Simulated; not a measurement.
# Ti12O23, PBE +U: a self-consistent calculation at fixed positions

Program: an electronic-structure code (development build), plane waves with its own PAW datasets. The cell is a crystal's, with a point defect. It was generated, and needn't be a real material.

## Input

Lengths are in Å, energies in eV and positions fractional. Keys for the starting density, mixing and convergence are left out.

```yaml
crystal:
  lattice:
    - [4.60745355, 4.60745355, 0.0]
    - [-4.60745355, 4.60745355, 0.0]
    - [0.0, 0.0, 8.91542263]
  atoms:
    - { symbol: Ti, position: [0.0, 0.003776677, 0.00321146], spin: 1.0 }
    - { symbol: Ti, position: [0.0, 0.0, 0.333333333] }
    - { symbol: Ti, position: [0.0, 0.003776677, 0.663455207], spin: 1.0 }
    - { symbol: Ti, position: [0.5, 0.5, 0.0] }
    - { symbol: Ti, position: [0.5, 0.5, 0.333333333] }
    - { symbol: Ti, position: [0.5, 0.5, 0.666666667] }
    - { symbol: Ti, position: [0.5, 0.0, 0.166666667] }
    - { symbol: Ti, position: [0.5, 0.0, 0.5] }
    - { symbol: Ti, position: [0.5, 0.0, 0.833333333] }
    - { symbol: Ti, position: [0.0, 0.5, 0.166666667] }
    - { symbol: Ti, position: [0.0, 0.5, 0.5] }
    - { symbol: Ti, position: [0.0, 0.494205927, 0.833333333] }
    - { symbol: O, position: [0.304, 0.0, 0.0] }
    - { symbol: O, position: [0.304, 0.0, 0.333333333] }
    - { symbol: O, position: [0.304, 0.0, 0.666666667] }
    - { symbol: O, position: [0.804, 0.5, 0.0] }
    - { symbol: O, position: [0.804, 0.5, 0.333333333] }
    - { symbol: O, position: [0.804, 0.5, 0.666666667] }
    - { symbol: O, position: [0.696, 0.0, 0.0] }
    - { symbol: O, position: [0.696, 0.0, 0.333333333] }
    - { symbol: O, position: [0.696, 0.0, 0.666666667] }
    - { symbol: O, position: [0.196, 0.5, 0.0] }
    - { symbol: O, position: [0.196, 0.5, 0.333333333] }
    - { symbol: O, position: [0.196, 0.5, 0.666666667] }
    - { symbol: O, position: [0.5, 0.696, 0.166666667] }
    - { symbol: O, position: [0.5, 0.696, 0.5] }
    - { symbol: O, position: [0.5, 0.696, 0.833333333] }
    - { symbol: O, position: [0.0, 0.196, 0.166666667] }
    - { symbol: O, position: [0.0, 0.196, 0.5] }
    - { symbol: O, position: [0.0, 0.196, 0.833333333] }
    - { symbol: O, position: [0.5, 0.304, 0.166666667] }
    - { symbol: O, position: [0.5, 0.304, 0.5] }
    - { symbol: O, position: [0.5, 0.304, 0.833333333] }
    - { symbol: O, position: [0.0, 0.804, 0.166666667] }
    - { symbol: O, position: [0.0, 0.804, 0.5] }
kpoints:
  mp_grid: { grid: [3, 3, 2], shift: [0.5, 0.5, 0.0] }
magnetization:
  spin_polarized: true
scf:
  occupations: { method: gaussian, width: 0.022 }
hamiltonian:
  pseudopotentials: { kind: paw }
  xc: pbe
  hubbard:
    projectors: all-electron-ortho-atomic
    sites: [{ species: Ti, l: d, u_eff: 3.69 }]
basis:
  ecutwfc: 420
```

## Result

- Free energy: -43056.7727 eV per cell, -1230.1935 eV per atom (its zero depends on the PAW datasets)
- Energy extrapolated to zero smearing: -43056.7727 eV per cell
- Valence electrons: 282
- k-points at the start of the run: 10 (the crystal's symmetry wasn't imposed)
- Spin: collinear

Electrons near each atom are the smooth valence density's integral over a sphere (radii in Å: Ti 1.40, O 0.95). The spheres may overlap, only waves up to 11 Å⁻¹ are summed, and the values aren't ionic charges. The spin moments are the program's own, from other spheres that don't overlap.

| Atom | Electrons | Spin moment, μB |
|---|---|---|
| Ti 1 | 11.60 | 0.22 |
| Ti 2 | 11.80 | 0.04 |
| Ti 3 | 11.72 | 0.60 |
| Ti 4 | 11.79 | 0.00 |
| Ti 5 | 11.79 | 0.00 |
| Ti 6 | 11.79 | 0.00 |
| Ti 7 | 11.79 | 0.01 |
| Ti 8 | 11.79 | 0.00 |
| Ti 9 | 11.80 | 0.00 |
| Ti 10 | 11.79 | 0.02 |
| Ti 11 | 11.80 | 0.03 |
| Ti 12 | 11.62 | 0.19 |
| O 13 | 5.79 | 0.00 |
| O 14 | 5.79 | 0.00 |
| O 15 | 5.80 | -0.01 |
| O 16 | 5.79 | 0.00 |
| O 17 | 5.79 | 0.00 |
| O 18 | 5.79 | 0.00 |
| O 19 | 5.79 | 0.00 |
| O 20 | 5.79 | 0.00 |
| O 21 | 5.80 | -0.01 |
| O 22 | 5.79 | 0.00 |
| O 23 | 5.79 | 0.00 |
| O 24 | 5.79 | 0.00 |
| O 25 | 5.79 | 0.00 |
| O 26 | 5.79 | 0.00 |
| O 27 | 5.80 | 0.00 |
| O 28 | 5.80 | 0.00 |
| O 29 | 5.80 | -0.01 |
| O 30 | 5.79 | -0.02 |
| O 31 | 5.79 | 0.00 |
| O 32 | 5.79 | 0.00 |
| O 33 | 5.79 | 0.00 |
| O 34 | 5.79 | -0.01 |
| O 35 | 5.79 | -0.01 |

Long-wave Fourier components of the smooth valence density, as its integral over the cell times exp(-iG·r), in electrons:

| h k l | d, Å | Re | Im |
|---|---|---|---|
| 0 0 1 | 8.915 | -3.20 | -5.38 |
| 0 1 0 | 6.516 | -1.80 | -6.28 |
| 1 0 0 | 6.516 | -5.60 | 0.00 |
| 0 1 1 | 5.261 | 3.93 | -4.76 |
| 0 1 -1 | 5.261 | -6.24 | -1.12 |
| 1 0 1 | 5.261 | -3.03 | -5.03 |
| 1 0 -1 | 5.261 | -3.03 | 5.03 |
| 1 1 0 | 4.607 | -1.68 | -5.89 |
| 1 -1 0 | 4.607 | -1.68 | 5.89 |
| 0 0 2 | 4.458 | 2.98 | -5.27 |
| 1 1 1 | 4.093 | 3.68 | -4.44 |
| 1 1 -1 | 4.093 | -5.83 | -1.05 |
| 1 -1 1 | 4.093 | -5.83 | 1.05 |
| 1 -1 -1 | 4.093 | 3.68 | 4.44 |

This state isn't known to be the ground state.
